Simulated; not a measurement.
# NbIr3, PBE +U: a self-consistent calculation at fixed positions

Program: an electronic-structure code (development build), plane waves with its own PAW datasets. The cell matches entry 1538111 of the Crystallography Open Database, at 1.013 times its volume per atom.

## Input

Lengths are in Å, energies in eV and positions fractional. Keys for the starting density, mixing and convergence are left out.

```yaml
crystal:
  lattice:
    - [3.90716004, 0.0, 0.0]
    - [0.0, 3.90716004, 0.0]
    - [0.0, 0.0, 3.90716004]
  atoms:
    - { symbol: Nb, position: [0.0, 0.0, 0.0], spin: 1, spin_axis: [1.0, 0.0, 0.0] }
    - { symbol: Ir, position: [0.0, 0.5, 0.5], spin: 1, spin_axis: [-0.5, 0.86602, 0.0] }
    - { symbol: Ir, position: [0.5, 0.0, 0.5], spin: 1, spin_axis: [-0.49999, -0.86603, 0.0] }
    - { symbol: Ir, position: [0.5, 0.5, 0.0], spin: 1, spin_axis: [1.0, 1.0e-05, 0.0] }
kpoints:
  mp_grid: { grid: [5, 5, 5], shift: [0.5, 0.5, 0.5] }
magnetization:
  noncollinear: true
  spin_orbit: false
scf:
  occupations: { method: cold, width: 0.0415 }
hamiltonian:
  pseudopotentials: { kind: paw }
  xc: pbe
  hubbard:
    projectors: all-electron-ortho-atomic
    sites: [{ species: Nb, l: d, u_eff: 1.92 }]
basis:
  ecutwfc: 420
```

## Result

- Free energy: -40358.3416 eV per cell, -10089.5854 eV per atom (its zero depends on the PAW datasets)
- Energy extrapolated to zero smearing: -40358.3409 eV per cell
- Valence electrons: 64
- k-points at the start of the run: 39
- Spin: spinor wavefunctions, with every site's spin moment under 0.01 μB

Electrons near each atom are the smooth valence density's integral over a sphere (radii in Å: Nb 1.40, Ir 1.40). The spheres may overlap, only waves up to 11 Å⁻¹ are summed, and the values aren't ionic charges.

| Atom | Electrons |
|---|---|
| Nb 1 | 11.54 |
| Ir 2 | 16.20 |
| Ir 3 | 16.20 |
| Ir 4 | 16.20 |

Eigenvalues of the Hubbard occupation matrices (spin and orbital together):

- Nb 1 4d: 0.37 0.37 0.37 0.37 0.46 0.46 0.46 0.46 0.46 0.46

Long-wave Fourier components of the smooth valence density, as its integral over the cell times exp(-iG·r), in electrons:

| h k l | d, Å | Re | Im |
|---|---|---|---|
| 0 0 1 | 3.907 | -3.64 | 0.00 |
| 0 1 0 | 3.907 | -3.64 | 0.00 |
| 1 0 0 | 3.907 | -3.64 | 0.00 |
| 0 1 1 | 2.763 | -3.00 | 0.00 |
| 0 1 -1 | 2.763 | -3.00 | 0.00 |
| 1 0 1 | 2.763 | -3.00 | 0.00 |
| 1 0 -1 | 2.763 | -3.00 | 0.00 |
| 1 1 0 | 2.763 | -3.00 | 0.00 |
| 1 -1 0 | 2.763 | -3.00 | 0.00 |
| 1 1 1 | 2.256 | 25.3 | 0.00 |
| 1 1 -1 | 2.256 | 25.3 | 0.00 |
| 1 -1 1 | 2.256 | 25.3 | 0.00 |
| 1 -1 -1 | 2.256 | 25.3 | 0.00 |
| 0 0 2 | 1.954 | 19.7 | 0.00 |

This state isn't known to be the ground state.
